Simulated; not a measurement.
# S2Te, a composed functional with spin-orbit coupling: a self-consistent calculation at fixed positions

Program: an electronic-structure code (development build), plane waves with its own PAW datasets. The cell is a known structure type with other elements put in, at an estimated volume. It was generated, and needn't be a real material.

## Input

Lengths are in Å, energies in eV and positions fractional. Keys for the starting density, mixing and convergence are left out.

```yaml
crystal:
  lattice:
    - [3.397784, 0.0, 0.0]
    - [-1.698892, 2.942572, 0.0]
    - [-1.698892, 0.980857, 6.671712]
  atoms:
    - { symbol: S, position: [0.7497, 0.2503, 0.249] }
    - { symbol: Te, position: [0.3333, 0.6667, 0.0] }
    - { symbol: S, position: [0.5833, 0.4167, 0.75] }
kpoints:
  mp_grid: { grid: [4, 4, 2], shift: [0, 0, 0] }
magnetization:
  noncollinear: true
  spin_orbit: true
scf:
  occupations: { method: fermi_dirac }
hamiltonian:
  pseudopotentials: { kind: paw_fr }
  xc:
    exchange: hjs_pbesol
    correlation: pbesol
    exx: { coeff: 0.349, omega: 0.205 }
basis:
  ecutwfc: 420
```

## Result

The hybrid ran on the mesh above. Its free energy and density were then corrected to a 6×6×3 mesh, by adding the change that a PBEsol run showed between the two meshes.

- Free energy: -8716.4519 eV per cell, -2905.4840 eV per atom (its zero depends on the PAW datasets)
- Valence electrons: 28
- k-points at the start of the run: 14
- Spin: spinor wavefunctions, with every site's spin moment under 0.01 μB

Electrons near each atom are the smooth valence density's integral over a sphere (radii in Å: S 1.32, Te 1.40). The spheres may overlap, only waves up to 11 Å⁻¹ are summed, and the values aren't ionic charges.

| Atom | Electrons |
|---|---|
| S 1 | 5.32 |
| Te 2 | 14.12 |
| S 3 | 5.31 |

Long-wave Fourier components of the smooth valence density, as its integral over the cell times exp(-iG·r), in electrons:

| h k l | d, Å | Re | Im |
|---|---|---|---|
| 0 0 1 | 6.672 | 13.9 | 0.00 |
| 0 0 2 | 3.336 | 3.95 | -0.04 |
| 0 1 0 | 2.911 | -6.70 | 4.10 |
| 1 0 0 | 2.911 | -6.70 | -4.10 |
| 1 -1 -1 | 2.911 | -6.71 | 4.10 |
| 0 1 1 | 2.823 | -5.63 | 5.54 |
| 1 0 -1 | 2.823 | -5.63 | -5.54 |
| 1 -1 0 | 2.823 | -5.63 | 5.53 |
| 0 1 -1 | 2.537 | -3.16 | 8.35 |
| 1 0 1 | 2.537 | -3.16 | -8.35 |
| 1 -1 -2 | 2.537 | -3.16 | 8.35 |
| 0 1 2 | 2.371 | -2.49 | 8.62 |
| 1 0 -2 | 2.371 | -2.49 | -8.62 |
| 1 -1 1 | 2.371 | -2.49 | 8.61 |

This state isn't known to be the ground state.
